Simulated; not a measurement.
# Bi2O4Cl2Sr2, Hartree-Fock: a self-consistent calculation at fixed positions

Program: an electronic-structure code (development build), plane waves with its own PAW datasets. The cell is a known structure type with other elements put in, then strained and with its atoms displaced. It was generated, and needn't be a real material.

## Input

Lengths are in Å, energies in eV and positions fractional. Keys for the starting density, mixing and convergence are left out.

```yaml
crystal:
  lattice:
    - [5.901636, 0.178467, 0.113701]
    - [2.752402, -6.167244, 0.116631]
    - [-0.111304, 0.052636, -5.522283]
  atoms:
    - { symbol: Bi, position: [0.075273, 0.83652, 0.745622] }
    - { symbol: Bi, position: [0.922697, 0.156982, 0.248789] }
    - { symbol: O, position: [0.244993, 0.994928, 0.992042] }
    - { symbol: O, position: [0.763081, 0.000687, 0.503561] }
    - { symbol: O, position: [0.757098, 0.997268, 0.999305] }
    - { symbol: O, position: [0.244191, 0.997786, 0.497292] }
    - { symbol: Cl, position: [0.741282, 0.5112, 0.744065] }
    - { symbol: Cl, position: [0.252689, 0.49192, 0.251324] }
    - { symbol: Sr, position: [0.392644, 0.211146, 0.741537] }
    - { symbol: Sr, position: [0.602866, 0.789877, 0.245057] }
kpoints:
  mp_grid: { grid: [2, 2, 2], shift: [0, 0, 0] }
magnetization:
  spin_polarized: false
scf:
  occupations: { method: gaussian, width: 0.1929 }
hamiltonian:
  pseudopotentials: { kind: paw }
  xc: hf
basis:
  ecutwfc: 420
```

## Result

The hybrid ran on the mesh above. Its free energy and density were then corrected to a 4×3×3 mesh, by adding the change that a PBE run showed between the two meshes.

- Free energy: -35903.3207 eV per cell, -3590.3321 eV per atom (its zero depends on the PAW datasets)
- Valence electrons: 88
- k-points at the start of the run: 8
- Spin: not polarised

Electrons near each atom are the smooth valence density's integral over a sphere (radii in Å: Bi 1.40, O 0.95, Cl 1.28, Sr 1.40). The spheres may overlap, only waves up to 11 Å⁻¹ are summed, and the values aren't ionic charges.

| Atom | Electrons |
|---|---|
| Bi 1 | 12.63 |
| Bi 2 | 12.61 |
| O 3 | 5.82 |
| O 4 | 5.83 |
| O 5 | 5.82 |
| O 6 | 5.82 |
| Cl 7 | 6.27 |
| Cl 8 | 6.27 |
| Sr 9 | 8.03 |
| Sr 10 | 8.03 |

Long-wave Fourier components of the smooth valence density, as its integral over the cell times exp(-iG·r), in electrons:

| h k l | d, Å | Re | Im |
|---|---|---|---|
| 0 1 0 | 6.247 | 28.1 | 0.73 |
| 0 0 1 | 5.518 | -0.67 | 0.34 |
| 1 0 0 | 5.460 | 9.68 | -0.08 |
| 1 1 0 | 5.203 | 9.31 | 0.37 |
| 0 1 -1 | 4.179 | 5.79 | 0.48 |
| 0 1 1 | 4.093 | -5.56 | 0.34 |
| 1 0 -1 | 3.937 | -7.15 | 0.37 |
| 1 1 -1 | 3.872 | 7.32 | -0.09 |
| 1 0 1 | 3.828 | 6.48 | 0.34 |
| 1 1 1 | 3.705 | -7.76 | -0.52 |
| 1 -1 0 | 3.505 | 7.19 | 0.06 |
| 1 2 0 | 3.304 | 6.38 | 0.04 |
| 0 2 0 | 3.123 | 10.7 | 0.17 |
| 1 -1 -1 | 2.967 | -31.2 | 0.61 |

This state isn't known to be the ground state.
